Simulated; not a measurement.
# Mg2Pt4, PBE: a self-consistent calculation at fixed positions

Program: an electronic-structure code (development build), plane waves with its own PAW datasets. The cell is a known structure type with other elements put in, at an estimated volume. It was generated, and needn't be a real material.

## Input

Lengths are in Å, energies in eV and positions fractional. Keys for the starting density, mixing and convergence are left out.

```yaml
crystal:
  lattice:
    - [5.373992, 0.0, 0.0]
    - [0.0, 5.373992, 0.0]
    - [0.0, 0.0, 3.558276]
  atoms:
    - { symbol: Mg, position: [0.0, 0.0, 0.0] }
    - { symbol: Mg, position: [0.5, 0.5, 0.5] }
    - { symbol: Pt, position: [0.3051, 0.3051, 0.0] }
    - { symbol: Pt, position: [0.1949, 0.8051, 0.5] }
    - { symbol: Pt, position: [0.6949, 0.6949, 0.0] }
    - { symbol: Pt, position: [0.8051, 0.1949, 0.5] }
kpoints:
  mp_grid: { grid: [4, 4, 5], shift: [0.5, 0.5, 0.5] }
magnetization:
  spin_polarized: false
scf:
  occupations: { method: fermi_dirac, width: 0.1358 }
  lower_state_search: "off"
hamiltonian:
  pseudopotentials: { kind: paw }
  xc: pbe
basis:
  ecutwfc: 420
```

## Result

- Free energy: -53934.4217 eV per cell, -8989.0703 eV per atom (its zero depends on the PAW datasets)
- Energy extrapolated to zero smearing: -53934.3460 eV per cell
- Valence electrons: 92
- k-points at the start of the run: 9
- Spin: not polarised

Electrons near each atom are the smooth valence density's integral over a sphere (radii in Å: Mg 1.40, Pt 1.40). The spheres may overlap, only waves up to 11 Å⁻¹ are summed, and the values aren't ionic charges.

| Atom | Electrons |
|---|---|
| Mg 1 | 10.63 |
| Mg 2 | 10.63 |
| Pt 3 | 16.96 |
| Pt 4 | 16.96 |
| Pt 5 | 16.96 |
| Pt 6 | 16.96 |

Long-wave Fourier components of the smooth valence density, as its integral over the cell times exp(-iG·r), in electrons:

| h k l | d, Å | Re | Im |
|---|---|---|---|
| 1 1 0 | 3.800 | 21.7 | 0.00 |
| 1 -1 0 | 3.800 | 21.7 | 0.00 |
| 0 1 1 | 2.967 | -0.44 | 0.00 |
| 0 1 -1 | 2.967 | -0.44 | 0.00 |
| 1 0 1 | 2.967 | -0.44 | 0.00 |
| 1 0 -1 | 2.967 | -0.44 | 0.00 |
| 0 2 0 | 2.687 | -16.3 | 0.00 |
| 2 0 0 | 2.687 | -16.3 | 0.00 |
| 1 1 1 | 2.597 | -33.0 | 0.00 |
| 1 1 -1 | 2.597 | -33.0 | 0.00 |
| 1 -1 1 | 2.597 | 33.0 | 0.00 |
| 1 -1 -1 | 2.597 | 33.0 | 0.00 |
| 1 2 0 | 2.403 | 20.4 | 0.00 |
| 1 -2 0 | 2.403 | -20.4 | 0.00 |

This state isn't known to be the ground state.
